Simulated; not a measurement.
# GeFe2, PBE: a self-consistent calculation at fixed positions

Program: an electronic-structure code (development build), plane waves with its own PAW datasets. The cell is a known structure type with other elements put in, at an estimated volume. It was generated, and needn't be a real material.

## Input

Lengths are in Å, energies in eV and positions fractional. Keys for the starting density, mixing and convergence are left out.

```yaml
crystal:
  lattice:
    - [0.0, 2.948406, 2.948406]
    - [2.948406, 0.0, 2.948406]
    - [2.948406, 2.948406, 0.0]
  atoms:
    - { symbol: Ge, position: [0.0, 0.0, 0.0] }
    - { symbol: Fe, position: [0.25, 0.25, 0.25], spin: 3.8, spin_axis: [-0.76164, 0.31428, -0.56669] }
    - { symbol: Fe, position: [0.75, 0.75, 0.75], spin: 3.8, spin_axis: [-0.19131, 0.97803, -0.08279] }
kpoints:
  mp_grid: { grid: [5, 5, 5], shift: [0.0, 0.0, 0.0] }
magnetization:
  noncollinear: true
  spin_orbit: false
scf:
  occupations: { method: fermi_dirac, width: 0.1261 }
hamiltonian:
  pseudopotentials: { kind: paw }
  xc: pbe
basis:
  ecutwfc: 420
```

## Result

The moments were held by a constraint that the input above leaves out: spin_locking {"lock_directions": true}.

- Free energy: -13254.8190 eV per cell, -4418.2730 eV per atom (its zero depends on the PAW datasets)
- Energy extrapolated to zero smearing: -13254.6973 eV per cell
- Valence electrons: 46
- k-points at the start of the run: 10
- Spin: spinor wavefunctions
- Total spin moment of the cell: about (-2.4, 3.2, -1.6) μB

Electrons near each atom are the smooth valence density's integral over a sphere (radii in Å: Ge 1.40, Fe 1.40). The spheres may overlap, only waves up to 11 Å⁻¹ are summed, and the values aren't ionic charges. The spin moments are the program's own, under a smooth weight round each atom that overlaps its neighbours', so an atom can show some of a neighbour's spin and they needn't add up to the total.

| Atom | Electrons | Spin moment (x, y, z), μB |
|---|---|---|
| Ge 1 | 13.23 | 0.03, -0.03, 0.02 |
| Fe 2 | 15.45 | -1.86, 0.76, -1.39 |
| Fe 3 | 15.45 | -0.46, 2.39, -0.20 |

Long-wave Fourier components of the smooth valence density, as the integral over the cell of the density times exp(-iG·r), in electrons:

| h k l | d, Å | Re | Im |
|---|---|---|---|
| 0 1 0 | 3.405 | 10.3 | 0.00 |
| 1 0 0 | 3.405 | 10.3 | 0.00 |
| 0 0 1 | 3.405 | 10.3 | 0.00 |
| 1 1 1 | 3.405 | 10.3 | 0.00 |
| 0 1 1 | 2.948 | -12.9 | 0.00 |
| 1 0 1 | 2.948 | -12.9 | 0.00 |
| 1 1 0 | 2.948 | -12.9 | 0.00 |
| 1 -1 0 | 2.085 | 25.0 | 0.00 |
| 0 1 -1 | 2.085 | 25.0 | 0.00 |
| 1 0 -1 | 2.085 | 25.0 | 0.00 |
| 1 2 1 | 2.085 | 25.0 | 0.00 |
| 2 1 1 | 2.085 | 25.0 | 0.00 |
| 1 1 2 | 2.085 | 25.0 | 0.00 |
| 1 -1 1 | 1.778 | 6.52 | 0.00 |
